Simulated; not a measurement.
# O2Cu2Cs2, a composed functional: a self-consistent calculation at fixed positions

Program: an electronic-structure code (development build), plane waves with its own PAW datasets. The cell matches entry 1536958 of the Crystallography Open Database, at 1.003 times its volume per atom.

## Input

Lengths are in Å, energies in eV and positions fractional. Keys for the starting density, mixing and convergence are left out.

```yaml
crystal:
  lattice:
    - [2.95241211, 5.12405411, 0.0]
    - [2.95241211, -5.12405411, 0.0]
    - [0.0, 0.0, -5.09102152]
  atoms:
    - { symbol: O, position: [0.8739, 0.1261, 0.75] }
    - { symbol: O, position: [0.1261, 0.8739, 0.25] }
    - { symbol: Cu, position: [0.0, 0.0, 0.0], spin: 1.0 }
    - { symbol: Cu, position: [0.0, 0.0, 0.5], spin: 1.0 }
    - { symbol: Cs, position: [0.3285, 0.6715, 0.75] }
    - { symbol: Cs, position: [0.6715, 0.3285, 0.25] }
kpoints:
  mp_grid: { grid: [2, 2, 2], shift: [0, 0, 0] }
magnetization:
  spin_polarized: true
scf:
  occupations: { method: gaussian, width: 0.0279 }
hamiltonian:
  pseudopotentials: { kind: paw }
  xc:
    exchange: pbe
    correlation: pbe
    exx: { coeff: 0.458, omega: 0.329 }
basis:
  ecutwfc: 420
```

## Result

The hybrid ran on the mesh above. Its free energy and density were then corrected to a 4×4×4 mesh, by adding the change that a PBE run showed between the two meshes.

- Free energy: -25741.1692 eV per cell, -4290.1949 eV per atom (its zero depends on the PAW datasets)
- Valence electrons: 68
- k-points at the start of the run: 6
- Spin: collinear, with every site's spin moment under 0.01 μB

Electrons near each atom are the smooth valence density's integral over a sphere (radii in Å: O 0.95, Cu 1.40, Cs 1.40). The spheres may overlap, only waves up to 11 Å⁻¹ are summed, and the values aren't ionic charges.

| Atom | Electrons |
|---|---|
| O 1 | 5.72 |
| O 2 | 5.72 |
| Cu 3 | 19.35 |
| Cu 4 | 19.35 |
| Cs 5 | 6.72 |
| Cs 6 | 6.72 |

Long-wave Fourier components of the smooth valence density, as its integral over the cell times exp(-iG·r), in electrons:

| h k l | d, Å | Re | Im |
|---|---|---|---|
| 1 -1 0 | 5.124 | 27.5 | 0.00 |
| 0 1 0 | 5.116 | 36.8 | 0.00 |
| 1 0 0 | 5.116 | 36.8 | 0.00 |
| 1 -1 1 | 3.611 | -17.1 | 0.00 |
| 1 -1 -1 | 3.611 | 17.1 | 0.00 |
| 1 -2 0 | 2.957 | 28.2 | 0.00 |
| 2 -1 0 | 2.957 | 28.2 | 0.00 |
| 1 1 0 | 2.952 | 43.7 | 0.00 |
| 2 -2 0 | 2.562 | 17.4 | 0.00 |
| 0 2 0 | 2.558 | 24.5 | 0.00 |
| 2 0 0 | 2.558 | 24.5 | 0.00 |
| 1 -2 1 | 2.557 | -5.67 | 0.00 |
| 1 -2 -1 | 2.557 | 5.67 | 0.00 |
| 2 -1 1 | 2.557 | -5.67 | 0.00 |

This state isn't known to be the ground state.
